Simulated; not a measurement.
# NbP3, PBE: a self-consistent calculation at fixed positions

Program: an electronic-structure code (development build), plane waves with its own PAW datasets. The cell is disordered. It was generated, and needn't be a real material.

## Input

Lengths are in Å, energies in eV and positions fractional. Keys for the starting density, mixing and convergence are left out.

```yaml
crystal:
  lattice:
    - [4.542656, 0.09542, -0.89869]
    - [0.634886, 3.752891, 0.161733]
    - [-0.481319, 0.759217, 3.966036]
  atoms:
    - { symbol: Nb, position: [0.05209, 0.168302, 0.858813] }
    - { symbol: P, position: [0.526818, 0.641872, 0.839307] }
    - { symbol: P, position: [0.36673, 0.489293, 0.317239] }
    - { symbol: P, position: [0.862811, 0.817789, 0.360571] }
kpoints:
  mp_grid: { grid: [4, 5, 5], shift: [0.5, 0.0, 0.0] }
magnetization:
  spin_polarized: false
scf:
  occupations: { method: fermi_dirac }
  lower_state_search: "off"
hamiltonian:
  pseudopotentials: { kind: paw }
  xc: pbe
basis:
  ecutwfc: 420
```

## Result

- Free energy: -6818.5961 eV per cell, -1704.6490 eV per atom (its zero depends on the PAW datasets)
- Energy extrapolated to zero smearing: -6818.5454 eV per cell
- Valence electrons: 28
- k-points at the start of the run: 50
- Spin: not polarised

Electrons near each atom are the smooth valence density's integral over a sphere (radii in Å: Nb 1.40, P 1.39). The spheres may overlap, only waves up to 11 Å⁻¹ are summed, and the values aren't ionic charges.

| Atom | Electrons |
|---|---|
| Nb 1 | 11.25 |
| P 2 | 4.75 |
| P 3 | 4.80 |
| P 4 | 4.59 |

Long-wave Fourier components of the smooth valence density, as its integral over the cell times exp(-iG·r), in electrons:

| h k l | d, Å | Re | Im |
|---|---|---|---|
| 1 0 0 | 4.271 | 5.68 | -2.39 |
| 0 0 1 | 3.728 | 3.90 | 4.26 |
| 0 1 0 | 3.606 | 1.05 | -3.09 |
| 1 0 -1 | 3.476 | 1.72 | -5.82 |
| 1 1 0 | 3.183 | 2.68 | -5.46 |
| 0 1 1 | 3.044 | 6.30 | -1.31 |
| 1 -1 -1 | 2.567 | 5.01 | 0.32 |
| 1 -1 0 | 2.463 | 6.23 | 4.48 |
| 1 1 -1 | 2.442 | -5.12 | -5.40 |
| 1 0 1 | 2.420 | 3.43 | 1.92 |
| 1 1 1 | 2.399 | 6.66 | -3.47 |
| 0 1 -1 | 2.295 | -1.80 | -4.53 |
| 2 0 -1 | 2.218 | -0.76 | -5.94 |
| 2 0 0 | 2.135 | 3.65 | -1.58 |

This state isn't known to be the ground state.
